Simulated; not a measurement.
# Os2O2, RPBE with spin-orbit coupling: a self-consistent calculation at fixed positions

Program: an electronic-structure code (development build), plane waves with its own PAW datasets. The cell is a known structure type with other elements put in, at an estimated volume. It was generated, and needn't be a real material.

## Input

Lengths are in Å, energies in eV and positions fractional. Keys for the starting density, mixing and convergence are left out.

```yaml
crystal:
  lattice:
    - [3.023874, 0.0, 0.0]
    - [-1.511937, 2.618756, 0.0]
    - [0.0, 0.0, 4.909032]
  atoms:
    - { symbol: Os, position: [0.66667, 0.33333, 0.0] }
    - { symbol: Os, position: [0.33334, 0.66667, 0.5] }
    - { symbol: O, position: [0.66667, 0.33333, 0.378] }
    - { symbol: O, position: [0.33334, 0.66667, 0.878] }
kpoints:
  mp_grid: { grid: [7, 7, 4], shift: [0.0, 0.0, 0.0] }
magnetization:
  noncollinear: true
  spin_orbit: true
scf:
  occupations: { method: fermi_dirac }
hamiltonian:
  pseudopotentials: { kind: paw_fr }
  xc: rpbe
basis:
  ecutwfc: 420
```

## Result

- Free energy: -23980.4436 eV per cell, -5995.1109 eV per atom (its zero depends on the PAW datasets)
- Energy extrapolated to zero smearing: -23980.4369 eV per cell
- Valence electrons: 44
- k-points at the start of the run: 24
- Spin: spinor wavefunctions, with every site's spin moment under 0.01 μB

Electrons near each atom are the smooth valence density's integral over a sphere (radii in Å: Os 1.40, O 0.95). The spheres may overlap, only waves up to 11 Å⁻¹ are summed, and the values aren't ionic charges.

| Atom | Electrons |
|---|---|
| Os 1 | 16.28 |
| Os 2 | 16.28 |
| O 3 | 6.26 |
| O 4 | 6.26 |

Long-wave Fourier components of the smooth valence density, as its integral over the cell times exp(-iG·r), in electrons:

| h k l | d, Å | Re | Im |
|---|---|---|---|
| 1 0 0 | 2.619 | -11.6 | 0.00 |
| 0 1 0 | 2.619 | -11.6 | 0.00 |
| 1 -1 0 | 2.619 | -11.6 | 0.00 |
| 0 0 2 | 2.454 | 14.6 | 7.37 |
| 0 1 1 | 2.311 | -4.24 | -6.96 |
| 0 1 -1 | 2.311 | 4.24 | -6.96 |
| 1 0 1 | 2.311 | 4.24 | 6.96 |
| 1 0 -1 | 2.311 | -4.24 | 6.96 |
| 1 -1 1 | 2.311 | -4.24 | -6.96 |
| 1 -1 -1 | 2.311 | 4.24 | -6.96 |
| 0 1 2 | 1.791 | -4.25 | -2.57 |
| 0 1 -2 | 1.791 | -4.25 | 2.57 |
| 1 0 2 | 1.791 | -4.25 | -2.57 |
| 1 0 -2 | 1.791 | -4.25 | 2.57 |

This state isn't known to be the ground state.
